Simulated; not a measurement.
# N8, Hartree-Fock: a self-consistent calculation at fixed positions

Program: an electronic-structure code (development build), plane waves with its own PAW datasets. The cell matches entry 9008571 of the Crystallography Open Database, at 1.000 times its volume per atom.

## Input

Lengths are in Å, energies in eV and positions fractional. Keys for the starting density, mixing and convergence are left out.

```yaml
crystal:
  lattice:
    - [5.644, 0.0, 0.0]
    - [0.0, 5.644, 0.0]
    - [0.0, 0.0, 5.644]
  atoms:
    - { symbol: "N", position: [0.054, 0.054, 0.054] }
    - { symbol: "N", position: [0.446, 0.946, 0.554] }
    - { symbol: "N", position: [0.554, 0.446, 0.946] }
    - { symbol: "N", position: [0.946, 0.554, 0.446] }
    - { symbol: "N", position: [0.946, 0.946, 0.946] }
    - { symbol: "N", position: [0.554, 0.054, 0.446] }
    - { symbol: "N", position: [0.446, 0.554, 0.054] }
    - { symbol: "N", position: [0.054, 0.446, 0.554] }
kpoints:
  mp_grid: { grid: [2, 2, 2], shift: [0, 0, 0] }
magnetization:
  spin_polarized: false
scf:
  occupations: { method: fermi_dirac }
hamiltonian:
  pseudopotentials: { kind: paw }
  xc: hf
basis:
  ecutwfc: 420
```

## Result

The hybrid ran on the mesh above. Its free energy and density were then corrected to a 3×3×3 mesh, by adding the change that a PBE run showed between the two meshes.

- Free energy: -3021.0606 eV per cell, -377.6326 eV per atom (its zero depends on the PAW datasets)
- Valence electrons: 40
- k-points at the start of the run: 4
- Spin: not polarised

Electrons near each atom are the smooth valence density's integral over a sphere (radii in Å: N 1.02). The spheres may overlap, only waves up to 11 Å⁻¹ are summed, and the values aren't ionic charges.

| Atom | Electrons |
|---|---|
| N 1 | 5.71 |
| N 2 | 5.71 |
| N 3 | 5.71 |
| N 4 | 5.71 |
| N 5 | 5.71 |
| N 6 | 5.71 |
| N 7 | 5.71 |
| N 8 | 5.71 |

Long-wave Fourier components of the smooth valence density, as its integral over the cell times exp(-iG·r), in electrons:

| h k l | d, Å | Re | Im |
|---|---|---|---|
| 1 1 1 | 3.259 | 23.0 | 0.00 |
| 1 1 -1 | 3.259 | 23.0 | 0.00 |
| 1 -1 1 | 3.259 | 23.0 | 0.00 |
| 1 -1 -1 | 3.259 | 23.0 | 0.00 |
| 0 0 2 | 2.822 | 18.8 | 0.00 |
| 0 2 0 | 2.822 | 18.8 | 0.00 |
| 2 0 0 | 2.822 | 18.8 | 0.00 |
| 0 2 1 | 2.524 | -4.94 | 0.00 |
| 0 2 -1 | 2.524 | 4.94 | 0.00 |
| 1 0 2 | 2.524 | -4.94 | 0.00 |
| 1 0 -2 | 2.524 | 4.94 | 0.00 |
| 2 1 0 | 2.524 | -4.94 | 0.00 |
| 2 -1 0 | 2.524 | 4.94 | 0.00 |
| 1 1 2 | 2.304 | -4.05 | 0.00 |

This state isn't known to be the ground state.
